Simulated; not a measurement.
# Cd8P11Br4, a composed functional: a self-consistent calculation at fixed positions

Program: an electronic-structure code (development build), plane waves with its own PAW datasets. The cell is a crystal's, with a point defect. It was generated, and needn't be a real material.

## Input

Lengths are in Å, energies in eV and positions fractional. Keys for the starting density, mixing and convergence are left out.

```yaml
crystal:
  lattice:
    - [2.714927, 4.521251, 7.435991]
    - [4.071998, -4.531652, 0.007032]
    - [5.338594, 4.461645, -7.365291]
  atoms:
    - { symbol: Cd, position: [0.073734, 0.861802, 0.069507] }
    - { symbol: Cd, position: [0.569666, 0.862392, 0.579932] }
    - { symbol: Cd, position: [0.177565, 0.146512, 0.670341] }
    - { symbol: Cd, position: [0.671661, 0.137238, 0.176651] }
    - { symbol: Cd, position: [0.36674, 0.356606, 0.279914] }
    - { symbol: Cd, position: [0.849644, 0.333976, 0.781] }
    - { symbol: Cd, position: [0.467279, 0.657269, 0.887278] }
    - { symbol: Cd, position: [0.982033, 0.659418, 0.394068] }
    - { symbol: P, position: [0.243432, 0.087462, 0.924324] }
    - { symbol: P, position: [0.749539, 0.090886, 0.427922] }
    - { symbol: P, position: [0.452619, 0.169381, 0.642631] }
    - { symbol: P, position: [0.959054, 0.170158, 0.142098] }
    - { symbol: P, position: [0.528635, 0.45965, 0.516706] }
    - { symbol: P, position: [0.484848, 0.043132, 0.980334] }
    - { symbol: P, position: [0.987564, 0.051334, 0.475902] }
    - { symbol: P, position: [0.092048, 0.322363, 0.312883] }
    - { symbol: P, position: [0.613285, 0.342079, 0.810257] }
    - { symbol: P, position: [0.316001, 0.408829, 0.030216] }
    - { symbol: P, position: [0.812468, 0.426727, 0.523762] }
    - { symbol: Br, position: [0.352228, 0.868162, 0.275898] }
    - { symbol: Br, position: [0.846969, 0.86566, 0.778241] }
    - { symbol: Br, position: [0.226959, 0.611623, 0.659593] }
    - { symbol: Br, position: [0.723091, 0.63169, 0.145291] }
kpoints:
  mp_grid: { grid: [2, 3, 2], shift: [0.5, 0.0, 0.0] }
magnetization:
  spin_polarized: false
scf:
  occupations: { method: fermi_dirac }
  lower_state_search: "off"
hamiltonian:
  pseudopotentials: { kind: paw }
  xc: { exchange: { b88: 0.75, pbe: 0.25 }, correlation: lyp }
basis:
  ecutwfc: 420
```

## Result

- Free energy: -85640.0031 eV per cell, -3723.4784 eV per atom (its zero depends on the PAW datasets)
- Energy extrapolated to zero smearing: -85639.9293 eV per cell
- Valence electrons: 243
- k-points at the start of the run: 6
- Spin: not polarised

Electrons near each atom are the smooth valence density's integral over a sphere (radii in Å: Cd 1.40, P 1.39, Br 1.40). The spheres may overlap, only waves up to 11 Å⁻¹ are summed, and the values aren't ionic charges.

| Atom | Electrons |
|---|---|
| Cd 1 | 18.68 |
| Cd 2 | 18.81 |
| Cd 3 | 18.91 |
| Cd 4 | 18.86 |
| Cd 5 | 18.81 |
| Cd 6 | 18.82 |
| Cd 7 | 18.79 |
| Cd 8 | 18.78 |
| P 9 | 4.76 |
| P 10 | 4.77 |
| P 11 | 4.81 |
| P 12 | 4.68 |
| P 13 | 4.52 |
| P 14 | 4.62 |
| P 15 | 4.74 |
| P 16 | 4.72 |
| P 17 | 4.71 |
| P 18 | 4.55 |
| P 19 | 4.53 |
| Br 20 | 6.08 |
| Br 21 | 6.08 |
| Br 22 | 6.10 |
| Br 23 | 6.06 |

Long-wave Fourier components of the smooth valence density, as its integral over the cell times exp(-iG·r), in electrons:

| h k l | d, Å | Re | Im |
|---|---|---|---|
| 0 0 1 | 9.888 | -4.50 | 1.88 |
| 1 0 0 | 8.772 | -6.33 | -0.06 |
| 1 0 -1 | 7.407 | -3.76 | 2.50 |
| 0 1 0 | 6.004 | 8.81 | -8.41 |
| 1 0 1 | 5.952 | -8.84 | -7.23 |
| 1 -1 0 | 5.394 | 2.66 | 0.47 |
| 0 1 -1 | 5.163 | 3.93 | 1.68 |
| 0 1 1 | 5.102 | 4.51 | 1.86 |
| 1 -1 -1 | 4.997 | 24.7 | -8.00 |
| 0 0 2 | 4.944 | -23.1 | -13.0 |
| 1 0 -2 | 4.772 | 1.63 | -3.95 |
| 1 1 0 | 4.607 | 6.69 | 1.93 |
| 1 -1 1 | 4.511 | -19.0 | -2.52 |
| 1 1 -1 | 4.390 | -19.9 | -1.75 |

This state isn't known to be the ground state.
